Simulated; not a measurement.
# B8, r2SCAN: a self-consistent calculation at fixed positions

Program: an electronic-structure code (development build), plane waves with its own PAW datasets. The cell is disordered. It was generated, and needn't be a real material.

## Input

Lengths are in Å, energies in eV and positions fractional. Keys for the starting density, mixing and convergence are left out.

```yaml
crystal:
  lattice:
    - [3.448229, -0.123929, -0.818099]
    - [-0.275174, 4.540338, -0.105697]
    - [-0.095628, 0.120696, 2.974424]
  atoms:
    - { symbol: B, position: [0.785404, 0.856937, 0.362744] }
    - { symbol: B, position: [0.989861, 0.53463, 0.59498] }
    - { symbol: B, position: [0.620356, 0.26354, 0.436707] }
    - { symbol: B, position: [0.55362, 0.091196, 0.923639] }
    - { symbol: B, position: [0.261651, 0.50011, 0.166931] }
    - { symbol: B, position: [0.123991, 0.178249, 0.475481] }
    - { symbol: B, position: [0.082113, 0.907483, 0.952756] }
    - { symbol: B, position: [0.340886, 0.813906, 0.532631] }
kpoints:
  mp_grid: { grid: [5, 4, 6], shift: [0.5, 0.5, 0.5] }
magnetization:
  spin_polarized: false
scf:
  occupations: { method: cold, width: 0.0125 }
  lower_state_search: "off"
hamiltonian:
  pseudopotentials: { kind: paw }
  xc: r2scan
basis:
  ecutwfc: 500
```

## Result

- Free energy: -1242.3872 eV per cell, -155.2984 eV per atom (its zero depends on the PAW datasets)
- Energy extrapolated to zero smearing: -1242.3872 eV per cell
- Valence electrons: 24
- k-points at the start of the run: 60
- Spin: not polarised

Electrons near each atom are the smooth valence density's integral over a sphere (radii in Å: B 1.15). The spheres may overlap, only waves up to 11 Å⁻¹ are summed, and the values aren't ionic charges.

| Atom | Electrons |
|---|---|
| B 1 | 3.80 |
| B 2 | 3.84 |
| B 3 | 3.89 |
| B 4 | 3.89 |
| B 5 | 3.50 |
| B 6 | 3.78 |
| B 7 | 3.69 |
| B 8 | 3.91 |

Long-wave Fourier components of the smooth valence density, as its integral over the cell times exp(-iG·r), in electrons:

| h k l | d, Å | Re | Im |
|---|---|---|---|
| 0 1 0 | 4.532 | 2.18 | 0.01 |
| 1 0 0 | 3.409 | 0.76 | -1.56 |
| 0 0 1 | 2.873 | -2.71 | -0.83 |
| 1 -1 0 | 2.845 | -1.67 | -0.37 |
| 1 1 0 | 2.618 | -0.30 | 1.93 |
| 1 0 -1 | 2.552 | -0.70 | -0.94 |
| 0 1 -1 | 2.432 | 0.85 | -0.31 |
| 0 1 1 | 2.422 | 0.62 | 0.68 |
| 1 -1 -1 | 2.284 | -0.79 | 1.12 |
| 0 2 0 | 2.266 | 0.18 | 0.63 |
| 1 1 -1 | 2.168 | -0.42 | 1.44 |
| 1 -2 0 | 1.967 | 0.97 | -0.66 |
| 1 0 1 | 1.958 | -0.22 | -0.04 |
| 1 -1 1 | 1.833 | 0.62 | -0.82 |

This state isn't known to be the ground state.
